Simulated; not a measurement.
# Pt4Na2, PBE: a self-consistent calculation at fixed positions

Program: an electronic-structure code (development build), plane waves with its own PAW datasets. The cell matches entry 2020042 of the Crystallography Open Database, at 0.987 times its volume per atom.

## Input

Lengths are in Å, energies in eV and positions fractional. Keys for the starting density, mixing and convergence are left out.

```yaml
crystal:
  lattice:
    - [0.0, 3.72501927, 3.72501927]
    - [3.72501927, 0.0, 3.72501927]
    - [3.72501927, 3.72501927, 0.0]
  atoms:
    - { symbol: Pt, position: [0.5, 0.5, 0.5] }
    - { symbol: Pt, position: [0.0, 0.5, 0.5] }
    - { symbol: Pt, position: [0.5, 0.5, 0.0] }
    - { symbol: Pt, position: [0.5, 0.0, 0.5] }
    - { symbol: Na, position: [0.125, 0.125, 0.125] }
    - { symbol: Na, position: [0.875, 0.875, 0.875] }
kpoints:
  mp_grid: { grid: [4, 4, 4], shift: [0.0, 0.0, 0.0] }
magnetization:
  spin_polarized: false
scf:
  occupations: { method: fermi_dirac }
  lower_state_search: "off"
hamiltonian:
  pseudopotentials: { kind: paw }
  xc: pbe
basis:
  ecutwfc: 420
```

## Result

- Free energy: -53066.7035 eV per cell, -8844.4506 eV per atom (its zero depends on the PAW datasets)
- Energy extrapolated to zero smearing: -53066.6394 eV per cell
- Valence electrons: 90
- k-points at the start of the run: 8
- Spin: not polarised

Electrons near each atom are the smooth valence density's integral over a sphere (radii in Å: Pt 1.40, Na 1.40). The spheres may overlap, only waves up to 11 Å⁻¹ are summed, and the values aren't ionic charges.

| Atom | Electrons |
|---|---|
| Pt 1 | 17.14 |
| Pt 2 | 17.14 |
| Pt 3 | 17.14 |
| Pt 4 | 17.14 |
| Na 5 | 8.42 |
| Na 6 | 8.42 |

Long-wave Fourier components of the smooth valence density, as its integral over the cell times exp(-iG·r), in electrons:

| h k l | d, Å | Re | Im |
|---|---|---|---|
| 0 1 0 | 4.301 | -17.1 | 0.00 |
| 1 0 0 | 4.301 | -17.1 | 0.00 |
| 0 0 1 | 4.301 | -17.1 | 0.00 |
| 1 1 1 | 4.301 | 17.1 | 0.00 |
| 1 -1 0 | 2.634 | 12.4 | 0.00 |
| 0 1 -1 | 2.634 | 12.4 | 0.00 |
| 1 0 -1 | 2.634 | 12.4 | 0.00 |
| 1 2 1 | 2.634 | -12.4 | 0.00 |
| 2 1 1 | 2.634 | -12.4 | 0.00 |
| 1 1 2 | 2.634 | -12.4 | 0.00 |
| 0 2 1 | 2.246 | -23.6 | 0.00 |
| 1 2 0 | 2.246 | -23.6 | 0.00 |
| 1 -1 1 | 2.246 | 23.6 | 0.00 |
| 1 -1 -1 | 2.246 | 23.6 | 0.00 |

This state isn't known to be the ground state.
